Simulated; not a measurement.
# O4Cl4Ti4, r2SCAN: a self-consistent calculation at fixed positions

Program: an electronic-structure code (development build), plane waves with its own PAW datasets. The cell matches entry 1534961 of the Crystallography Open Database, at 0.961 times its volume per atom.

## Input

Lengths are in Å, energies in eV and positions fractional. Keys for the starting density, mixing and convergence are left out.

```yaml
crystal:
  lattice:
    - [3.73555465, 0.0, 0.0]
    - [0.0, 3.31621743, 0.0]
    - [0.0, 0.0, 15.87561392]
  atoms:
    - { symbol: O, position: [0.75, 0.75, 0.4723] }
    - { symbol: O, position: [0.75, 0.75, 0.9723] }
    - { symbol: O, position: [0.25, 0.25, 0.0277] }
    - { symbol: O, position: [0.25, 0.25, 0.5277] }
    - { symbol: Cl, position: [0.25, 0.25, 0.33402] }
    - { symbol: Cl, position: [0.25, 0.25, 0.83402] }
    - { symbol: Cl, position: [0.75, 0.75, 0.16598] }
    - { symbol: Cl, position: [0.75, 0.75, 0.66598] }
    - { symbol: Ti, position: [0.25, 0.75, 0.44034] }
    - { symbol: Ti, position: [0.25, 0.75, 0.94034] }
    - { symbol: Ti, position: [0.75, 0.25, 0.05966] }
    - { symbol: Ti, position: [0.75, 0.25, 0.55966] }
kpoints:
  mp_grid: { grid: [5, 5, 2], shift: [0.5, 0.0, 0.0] }
magnetization:
  spin_polarized: true
scf:
  occupations: { method: fermi_dirac, width: 0.0358 }
hamiltonian:
  pseudopotentials: { kind: paw }
  xc: r2scan
basis:
  ecutwfc: 500
```

## Result

- Free energy: -16646.7360 eV per cell, -1387.2280 eV per atom (its zero depends on the PAW datasets)
- Energy extrapolated to zero smearing: -16646.7193 eV per cell
- Valence electrons: 100
- k-points at the start of the run: 18
- Spin: collinear
- Total spin moment of the cell: about 4.0 μB

Electrons near each atom are the smooth valence density's integral over a sphere (radii in Å: O 0.95, Cl 1.28, Ti 1.40). The spheres may overlap, only waves up to 11 Å⁻¹ are summed, and the values aren't ionic charges. The spin moments are the program's own, from other spheres that don't overlap.

| Atom | Electrons | Spin moment, μB |
|---|---|---|
| O 1 | 5.83 | -0.01 |
| O 2 | 5.83 | -0.01 |
| O 3 | 5.83 | -0.01 |
| O 4 | 5.83 | -0.01 |
| Cl 5 | 6.31 | 0.01 |
| Cl 6 | 6.31 | 0.01 |
| Cl 7 | 6.31 | 0.01 |
| Cl 8 | 6.31 | 0.01 |
| Ti 9 | 11.45 | 0.67 |
| Ti 10 | 11.45 | 0.67 |
| Ti 11 | 11.45 | 0.67 |
| Ti 12 | 11.45 | 0.67 |

Long-wave Fourier components of the smooth valence density, as its integral over the cell times exp(-iG·r), in electrons:

| h k l | d, Å | Re | Im |
|---|---|---|---|
| 0 0 2 | 7.938 | 41.0 | 0.00 |
| 0 0 4 | 3.969 | 8.43 | 0.00 |
| 1 0 2 | 3.380 | 29.1 | 0.00 |
| 1 0 -2 | 3.380 | -29.1 | 0.00 |
| 0 1 2 | 3.060 | -13.5 | 0.00 |
| 0 1 -2 | 3.060 | 13.5 | 0.00 |
| 1 0 4 | 2.720 | 5.79 | 0.00 |
| 1 0 -4 | 2.720 | -5.79 | 0.00 |
| 0 0 6 | 2.646 | 3.49 | 0.00 |
| 0 1 4 | 2.545 | -44.3 | 0.00 |
| 0 1 -4 | 2.545 | 44.3 | 0.00 |
| 1 1 0 | 2.480 | -1.04 | 0.00 |
| 1 -1 0 | 2.480 | 1.04 | 0.00 |
| 1 1 2 | 2.367 | 7.53 | 0.00 |

This state isn't known to be the ground state.
